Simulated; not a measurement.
# O3IrNb, r2SCAN: a self-consistent calculation at fixed positions

Program: an electronic-structure code (development build), plane waves with its own PAW datasets. The cell is a known structure type with other elements put in, then strained and with its atoms displaced. It was generated, and needn't be a real material.

## Input

Lengths are in Å, energies in eV and positions fractional. Keys for the starting density, mixing and convergence are left out.

```yaml
crystal:
  lattice:
    - [3.627069, -0.004816, 0.001162]
    - [-0.004816, 3.631245, -0.005765]
    - [0.001162, -0.005765, 3.638727]
  atoms:
    - { symbol: O, position: [0.490357, 0.472778, 0.014454] }
    - { symbol: O, position: [0.998953, 0.493699, 0.551744] }
    - { symbol: O, position: [0.51655, 0.999395, 0.480098] }
    - { symbol: Ir, position: [0.489093, 0.504737, 0.489213] }
    - { symbol: Nb, position: [0.011793, 0.004664, 0.998871] }
kpoints:
  mp_grid: { grid: [5, 5, 5], shift: [0.0, 0.0, 0.0] }
magnetization:
  spin_polarized: false
scf:
  occupations: { method: cold, width: 0.1189 }
  lower_state_search: "off"
hamiltonian:
  pseudopotentials: { kind: paw }
  xc: r2scan
basis:
  ecutwfc: 500
```

## Result

- Free energy: -18209.2927 eV per cell, -3641.8585 eV per atom (its zero depends on the PAW datasets)
- Energy extrapolated to zero smearing: -18209.2890 eV per cell
- Valence electrons: 48
- k-points at the start of the run: 63
- Spin: not polarised

Electrons near each atom are the smooth valence density's integral over a sphere (radii in Å: O 0.95, Ir 1.40, Nb 1.40). The spheres may overlap, only waves up to 11 Å⁻¹ are summed, and the values aren't ionic charges.

| Atom | Electrons |
|---|---|
| O 1 | 6.06 |
| O 2 | 6.03 |
| O 3 | 6.04 |
| Ir 4 | 18.52 |
| Nb 5 | 11.08 |

Long-wave Fourier components of the smooth valence density, as its integral over the cell times exp(-iG·r), in electrons:

| h k l | d, Å | Re | Im |
|---|---|---|---|
| 0 0 1 | 3.639 | -8.04 | -0.19 |
| 0 1 0 | 3.631 | -8.24 | -0.92 |
| 1 0 0 | 3.627 | -8.28 | -1.14 |
| 0 1 -1 | 2.574 | 9.85 | -0.17 |
| 1 0 1 | 2.570 | 10.1 | 2.25 |
| 1 -1 0 | 2.570 | 9.93 | 0.72 |
| 1 0 -1 | 2.568 | 10.1 | -3.31 |
| 0 1 1 | 2.566 | 9.82 | -1.80 |
| 1 1 0 | 2.563 | 9.83 | 0.88 |
| 1 -1 1 | 2.102 | 7.32 | -2.97 |
| 1 1 -1 | 2.097 | 6.99 | 1.22 |
| 1 -1 -1 | 2.096 | 7.22 | -0.29 |
| 1 1 1 | 2.094 | 7.32 | -1.44 |
| 0 0 2 | 1.819 | 15.2 | -0.74 |

This state isn't known to be the ground state.
